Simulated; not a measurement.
# ReBe, LDA with spin-orbit coupling: a self-consistent calculation at fixed positions

Program: an electronic-structure code (development build), plane waves with its own PAW datasets. The cell is a known structure type with other elements put in, at an estimated volume. It was generated, and needn't be a real material.

## Input

Lengths are in Å, energies in eV and positions fractional. Keys for the starting density, mixing and convergence are left out.

```yaml
crystal:
  lattice:
    - [2.80259417, 0.0, 0.0]
    - [-1.40129709, 2.42711776, 0.0]
    - [0.0, 0.0, 2.7747685]
  atoms:
    - { symbol: Re, position: [0.0, 0.0, 0.0], spin: 2, spin_axis: [0.0, 0.0, 1.0] }
    - { symbol: Be, position: [0.3333, 0.6667, 0.5] }
kpoints:
  mp_grid: { grid: [7, 7, 6], shift: [0.0, 0.0, 0.5] }
magnetization:
  noncollinear: true
  spin_orbit: true
scf:
  occupations: { method: fermi_dirac }
hamiltonian:
  pseudopotentials: { kind: paw_fr }
  xc: lda
basis:
  ecutwfc: 420
```

## Result

- Free energy: -10719.9452 eV per cell, -5359.9726 eV per atom (its zero depends on the PAW datasets)
- Energy extrapolated to zero smearing: -10719.9247 eV per cell
- Valence electrons: 17
- k-points at the start of the run: 84
- Spin: spinor wavefunctions, with every site's spin moment under 0.01 μB

Electrons near each atom are the smooth valence density's integral over a sphere (radii in Å: Re 1.40, Be 1.31). The spheres may overlap, only waves up to 11 Å⁻¹ are summed, and the values aren't ionic charges.

| Atom | Electrons |
|---|---|
| Re 1 | 14.53 |
| Be 2 | 4.14 |

Long-wave Fourier components of the smooth valence density, as its integral over the cell times exp(-iG·r), in electrons:

| h k l | d, Å | Re | Im |
|---|---|---|---|
| 0 0 1 | 2.775 | 6.98 | 0.00 |
| 0 1 0 | 2.427 | 6.13 | 0.34 |
| 1 0 0 | 2.427 | 6.13 | -0.34 |
| 1 -1 0 | 2.427 | 6.13 | 0.34 |
| 0 1 1 | 1.827 | 3.77 | -0.02 |
| 0 1 -1 | 1.827 | 3.77 | -0.02 |
| 1 0 1 | 1.827 | 3.77 | 0.02 |
| 1 0 -1 | 1.827 | 3.77 | 0.02 |
| 1 -1 1 | 1.827 | 3.77 | -0.02 |
| 1 -1 -1 | 1.827 | 3.77 | -0.02 |
| 1 1 0 | 1.401 | 1.80 | 0.00 |
| 1 -2 0 | 1.401 | 1.80 | 0.00 |
| 2 -1 0 | 1.401 | 1.80 | 0.00 |
| 0 0 2 | 1.387 | 1.60 | 0.00 |

This state isn't known to be the ground state.
